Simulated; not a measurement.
# Ca4Cd2As4, PBE: a self-consistent calculation at fixed positions

Program: an electronic-structure code (development build), plane waves with its own PAW datasets. The cell is strained, with displaced atoms. It was generated, and needn't be a real material.

## Input

Lengths are in Å, energies in eV and positions fractional. Keys for the starting density, mixing and convergence are left out.

```yaml
crystal:
  lattice:
    - [4.286841, 0.007277, 0.006625]
    - [2.129507, -8.17354, 0.044057]
    - [-0.010961, 0.035258, -7.045824]
  atoms:
    - { symbol: Ca, position: [0.299868, 0.400949, 0.430347] }
    - { symbol: Ca, position: [0.694793, 0.600936, 0.935473] }
    - { symbol: Ca, position: [0.462725, 0.06765, 0.77019] }
    - { symbol: Ca, position: [0.528612, 0.934925, 0.270795] }
    - { symbol: Cd, position: [0.09928, 0.799523, 0.609829] }
    - { symbol: Cd, position: [0.902285, 0.199145, 0.108754] }
    - { symbol: As, position: [0.056246, 0.874689, 0.99128] }
    - { symbol: As, position: [0.936607, 0.128407, 0.482973] }
    - { symbol: As, position: [0.30897, 0.358418, 0.999462] }
    - { symbol: As, position: [0.682447, 0.638206, 0.498108] }
kpoints:
  mp_grid: { grid: [4, 3, 3], shift: [0.0, 0.5, 0.5] }
magnetization:
  spin_polarized: false
scf:
  occupations: { method: fermi_dirac, width: 0.0258 }
  lower_state_search: "off"
hamiltonian:
  pseudopotentials: { kind: paw }
  xc: pbe
basis:
  ecutwfc: 420
```

## Result

- Free energy: -43210.1552 eV per cell, -4321.0155 eV per atom (its zero depends on the PAW datasets)
- Energy extrapolated to zero smearing: -43210.1552 eV per cell
- Valence electrons: 140
- k-points at the start of the run: 19
- Spin: not polarised

Electrons near each atom are the smooth valence density's integral over a sphere (radii in Å: Ca 1.40, Cd 1.40, As 1.40). The spheres may overlap, only waves up to 11 Å⁻¹ are summed, and the values aren't ionic charges.

| Atom | Electrons |
|---|---|
| Ca 1 | 8.42 |
| Ca 2 | 8.41 |
| Ca 3 | 8.50 |
| Ca 4 | 8.51 |
| Cd 5 | 18.85 |
| Cd 6 | 18.88 |
| As 7 | 14.15 |
| As 8 | 14.14 |
| As 9 | 14.19 |
| As 10 | 14.17 |

Long-wave Fourier components of the smooth valence density, as the integral over the cell of the density times exp(-iG·r), in electrons:

| h k l | d, Å | Re | Im |
|---|---|---|---|
| 0 1 0 | 8.177 | 15.3 | -0.39 |
| 0 0 1 | 7.045 | 0.21 | -1.00 |
| 0 1 -1 | 5.364 | 20.2 | -19.1 |
| 0 1 1 | 5.311 | -19.1 | -19.6 |
| 1 0 0 | 4.150 | 20.8 | -0.34 |
| 1 1 0 | 4.143 | 18.7 | -0.46 |
| 0 2 0 | 4.088 | -17.0 | -0.49 |
| 1 1 -1 | 3.580 | 9.05 | 5.07 |
| 1 0 -1 | 3.577 | -8.69 | -4.58 |
| 1 0 1 | 3.575 | 10.1 | -5.43 |
| 1 1 1 | 3.563 | -10.4 | 4.32 |
| 0 2 -1 | 3.552 | -1.34 | 19.0 |
| 0 0 2 | 3.523 | 46.3 | -12.4 |
| 0 2 1 | 3.521 | 1.08 | 18.2 |

This state isn't known to be the ground state.
